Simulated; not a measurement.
# B8Os6Sc2, r2SCAN: a self-consistent calculation at fixed positions

Program: an electronic-structure code (development build), plane waves with its own PAW datasets. The cell is strained, with displaced atoms. It was generated, and needn't be a real material.

## Input

Lengths are in Å, energies in eV and positions fractional. Keys for the starting density, mixing and convergence are left out.

```yaml
crystal:
  lattice:
    - [2.937232, -0.000752, 0.006435]
    - [1.470119, -5.801641, -0.00744]
    - [-0.021418, -0.017741, -9.635073]
  atoms:
    - { symbol: B, position: [0.628447, 0.715312, 0.743277] }
    - { symbol: B, position: [0.37067, 0.313076, 0.257609] }
    - { symbol: Os, position: [0.177619, 0.613773, 0.381251] }
    - { symbol: Os, position: [0.796756, 0.394692, 0.871838] }
    - { symbol: Os, position: [0.806218, 0.403337, 0.613702] }
    - { symbol: Os, position: [0.196892, 0.588873, 0.106418] }
    - { symbol: B, position: [0.416347, 0.257388, 0.759152] }
    - { symbol: B, position: [0.631539, 0.741061, 0.255417] }
    - { symbol: Sc, position: [0.503602, 0.003768, 0.999495] }
    - { symbol: Sc, position: [0.488526, 0.003848, 0.490339] }
    - { symbol: B, position: [0.140831, 0.695321, 0.892481] }
    - { symbol: B, position: [0.834458, 0.300156, 0.397001] }
    - { symbol: B, position: [0.868109, 0.309525, 0.116946] }
    - { symbol: B, position: [0.153844, 0.689326, 0.61128] }
    - { symbol: Os, position: [0.060397, 0.971612, 0.739211] }
    - { symbol: Os, position: [0.97935, 0.016744, 0.259694] }
kpoints:
  mp_grid: { grid: [6, 3, 2], shift: [0.5, 0.0, 0.5] }
magnetization:
  spin_polarized: false
scf:
  occupations: { method: fermi_dirac }
  lower_state_search: "off"
hamiltonian:
  pseudopotentials: { kind: paw }
  xc: r2scan
basis:
  ecutwfc: 500
```

## Result

- Free energy: -73924.3640 eV per cell, -4620.2727 eV per atom (its zero depends on the PAW datasets)
- Energy extrapolated to zero smearing: -73924.3012 eV per cell
- Valence electrons: 142
- k-points at the start of the run: 18
- Spin: not polarised

Electrons near each atom are the smooth valence density's integral over a sphere (radii in Å: B 1.15, Os 1.40, Sc 1.40). The spheres may overlap, only waves up to 11 Å⁻¹ are summed, and the values aren't ionic charges.

| Atom | Electrons |
|---|---|
| B 1 | 3.55 |
| B 2 | 3.38 |
| Os 3 | 15.62 |
| Os 4 | 15.65 |
| Os 5 | 15.52 |
| Os 6 | 15.44 |
| B 7 | 3.81 |
| B 8 | 3.66 |
| Sc 9 | 9.78 |
| Sc 10 | 10.03 |
| B 11 | 3.17 |
| B 12 | 3.25 |
| B 13 | 3.19 |
| B 14 | 3.35 |
| Os 15 | 15.73 |
| Os 16 | 15.64 |

Long-wave Fourier components of the smooth valence density, as its integral over the cell times exp(-iG·r), in electrons:

| h k l | d, Å | Re | Im |
|---|---|---|---|
| 0 0 1 | 9.635 | -2.42 | 0.57 |
| 0 1 0 | 5.801 | -3.33 | 0.66 |
| 0 1 1 | 4.978 | 9.61 | -2.02 |
| 0 1 -1 | 4.962 | -13.8 | 0.31 |
| 0 0 2 | 4.817 | -9.91 | 1.69 |
| 0 1 2 | 3.713 | -9.65 | 2.09 |
| 0 1 -2 | 3.700 | -9.26 | -2.01 |
| 0 0 3 | 3.212 | 3.80 | -2.94 |
| 0 2 0 | 2.901 | 30.8 | 1.13 |
| 1 1 0 | 2.848 | 14.7 | -0.80 |
| 1 0 0 | 2.847 | 16.0 | -1.63 |
| 0 1 3 | 2.814 | 17.7 | 3.84 |
| 0 1 -3 | 2.805 | -10.5 | 3.67 |
| 0 2 1 | 2.780 | -22.7 | -0.76 |

This state isn't known to be the ground state.
